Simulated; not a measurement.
# Nb2O9SrBa3, a composed functional: a self-consistent calculation at fixed positions

Program: an electronic-structure code (development build), plane waves with its own PAW datasets. The cell is a known structure type with other elements put in, at an estimated volume. It was generated, and needn't be a real material.

## Input

Lengths are in Å, energies in eV and positions fractional. Keys for the starting density, mixing and convergence are left out.

```yaml
crystal:
  lattice:
    - [3.006628, 5.207632, 0.0]
    - [-3.006628, 5.207632, 0.0]
    - [0.0, 0.0, 7.549416]
  atoms:
    - { symbol: Nb, position: [0.3333, 0.3334, 0.1667] }
    - { symbol: Nb, position: [0.6667, 0.6666, 0.8333] }
    - { symbol: O, position: [0.1667, 0.6666, 0.3333] }
    - { symbol: O, position: [0.1667, 0.1667, 0.3333] }
    - { symbol: O, position: [0.6666, 0.1667, 0.3333] }
    - { symbol: O, position: [0.8333, 0.3334, 0.6667] }
    - { symbol: O, position: [0.3334, 0.8333, 0.6667] }
    - { symbol: O, position: [0.8333, 0.8333, 0.6667] }
    - { symbol: Sr, position: [0.0, 0.0, 0.5] }
    - { symbol: Ba, position: [0.0, 0.0, 0.0] }
    - { symbol: O, position: [0.5, 0.5, 0.0] }
    - { symbol: O, position: [0.0, 0.5, 0.0] }
    - { symbol: O, position: [0.5, 0.0, 0.0] }
    - { symbol: Ba, position: [0.3333, 0.3334, 0.6667] }
    - { symbol: Ba, position: [0.6667, 0.6666, 0.3333] }
kpoints:
  mp_grid: { grid: [4, 4, 3], shift: [0.0, 0.0, 0.0] }
magnetization:
  spin_polarized: false
scf:
  occupations: { method: fermi_dirac }
  lower_state_search: "off"
hamiltonian:
  pseudopotentials: { kind: paw }
  xc: { exchange: r2scan, correlation: pbe }
basis:
  ecutwfc: 500
```

## Result

- Free energy: -35708.7865 eV per cell, -2380.5858 eV per atom (its zero depends on the PAW datasets)
- Energy extrapolated to zero smearing: -35708.7865 eV per cell
- Valence electrons: 120
- k-points at the start of the run: 17
- Spin: not polarised

Electrons near each atom are the smooth valence density's integral over a sphere (radii in Å: Nb 1.40, O 0.95, Sr 1.40, Ba 1.40). The spheres may overlap, only waves up to 11 Å⁻¹ are summed, and the values aren't ionic charges.

| Atom | Electrons |
|---|---|
| Nb 1 | 11.13 |
| Nb 2 | 11.13 |
| O 3 | 5.68 |
| O 4 | 5.68 |
| O 5 | 5.68 |
| O 6 | 5.68 |
| O 7 | 5.68 |
| O 8 | 5.68 |
| Sr 9 | 8.88 |
| Ba 10 | 7.32 |
| O 11 | 5.70 |
| O 12 | 5.70 |
| O 13 | 5.70 |
| Ba 14 | 7.31 |
| Ba 15 | 7.31 |

Long-wave Fourier components of the smooth valence density, as its integral over the cell times exp(-iG·r), in electrons:

| h k l | d, Å | Re | Im |
|---|---|---|---|
| 0 0 1 | 7.549 | 2.47 | 0.00 |
| 0 1 0 | 5.208 | -2.32 | 0.00 |
| 1 1 0 | 5.208 | -2.31 | 0.00 |
| 1 0 0 | 5.208 | -2.31 | 0.00 |
| 0 1 1 | 4.287 | -23.7 | 0.00 |
| 0 1 -1 | 4.287 | 2.26 | 0.00 |
| 1 0 1 | 4.287 | -23.7 | 0.00 |
| 1 0 -1 | 4.287 | 2.27 | 0.00 |
| 1 1 1 | 4.287 | 2.27 | 0.00 |
| 1 1 -1 | 4.287 | -23.7 | 0.00 |
| 0 0 2 | 3.775 | -2.36 | 0.00 |
| 0 1 2 | 3.056 | -1.65 | 0.00 |
| 0 1 -2 | 3.056 | 14.9 | 0.00 |
| 1 0 2 | 3.056 | -1.67 | 0.00 |

This state isn't known to be the ground state.
